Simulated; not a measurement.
# Se2La3, PBE: a self-consistent calculation at fixed positions

Program: an electronic-structure code (development build), plane waves with its own PAW datasets. The system is an isolated atom, molecule or cluster in a periodic box.

## Input

Lengths are in Å, energies in eV and positions fractional. Keys for the starting density, mixing and convergence are left out.

```yaml
crystal:
  lattice:
    - [10.881354, 0.0, 0.0]
    - [0.0, 13.155866, 0.0]
    - [0.0, 0.0, 13.010412]
  atoms:
    - { symbol: Se, position: [0.518855695, 0.452440313, 0.476323706], spin: 0.2 }
    - { symbol: La, position: [0.575547939, 0.670191649, 0.457957196], spin: 0.2 }
    - { symbol: La, position: [0.383278566, 0.329808351, 0.314437124], spin: 0.2 }
    - { symbol: La, position: [0.42535121, 0.503085133, 0.685562876], spin: 0.2 }
    - { symbol: Se, position: [0.616721434, 0.339940921, 0.650899122], spin: 0.2 }
kpoints:
  mp_grid: { grid: [1, 1, 1], shift: [0.0, 0.0, 0.0] }
magnetization:
  spin_polarized: true
scf:
  occupations: { method: fermi_dirac, width: 0.0193 }
hamiltonian:
  pseudopotentials: { kind: paw }
  xc: pbe
basis:
  ecutwfc: 420
```

## Result

- Free energy: -29683.2507 eV per cell, -5936.6501 eV per atom (its zero depends on the PAW datasets)
- Energy extrapolated to zero smearing: -29683.2474 eV per cell
- Valence electrons: 65
- k-points at the start of the run: 1
- Spin: collinear
- Total spin moment of the cell: about 1.0 μB

Electrons near each atom are the smooth valence density's integral over a sphere (radii in Å: Se 1.40, La 1.40). The spheres may overlap, only waves up to 11 Å⁻¹ are summed, and the values aren't ionic charges. The spin moments are the program's own, from other spheres that don't overlap.

| Atom | Electrons | Spin moment, μB |
|---|---|---|
| Se 1 | 14.96 | 0.00 |
| La 2 | 8.15 | 0.33 |
| La 3 | 8.10 | -0.03 |
| La 4 | 8.15 | 0.09 |
| Se 5 | 14.79 | 0.01 |

Long-wave Fourier components of the smooth valence density, as its integral over the cell times exp(-iG·r), in electrons:

| h k l | d, Å | Re | Im |
|---|---|---|---|
| 0 1 0 | 13.156 | -43.5 | -18.0 |
| 0 0 1 | 13.010 | -42.8 | 7.95 |
| 1 0 0 | 10.881 | -52.0 | 6.04 |
| 0 1 1 | 9.251 | 34.0 | -0.35 |
| 0 1 -1 | 9.251 | 25.1 | 14.9 |
| 1 1 0 | 8.385 | 36.6 | 10.5 |
| 1 -1 0 | 8.385 | 35.7 | -15.1 |
| 1 0 1 | 8.347 | 26.5 | -13.8 |
| 1 0 -1 | 8.347 | 44.6 | -1.37 |
| 1 1 1 | 7.048 | -26.3 | 17.0 |
| 1 1 -1 | 7.048 | -25.1 | -19.6 |
| 1 -1 1 | 7.048 | -18.9 | 3.00 |
| 1 -1 -1 | 7.048 | -31.5 | 15.7 |
| 0 2 0 | 6.578 | 5.24 | 21.3 |

This state isn't known to be the ground state.
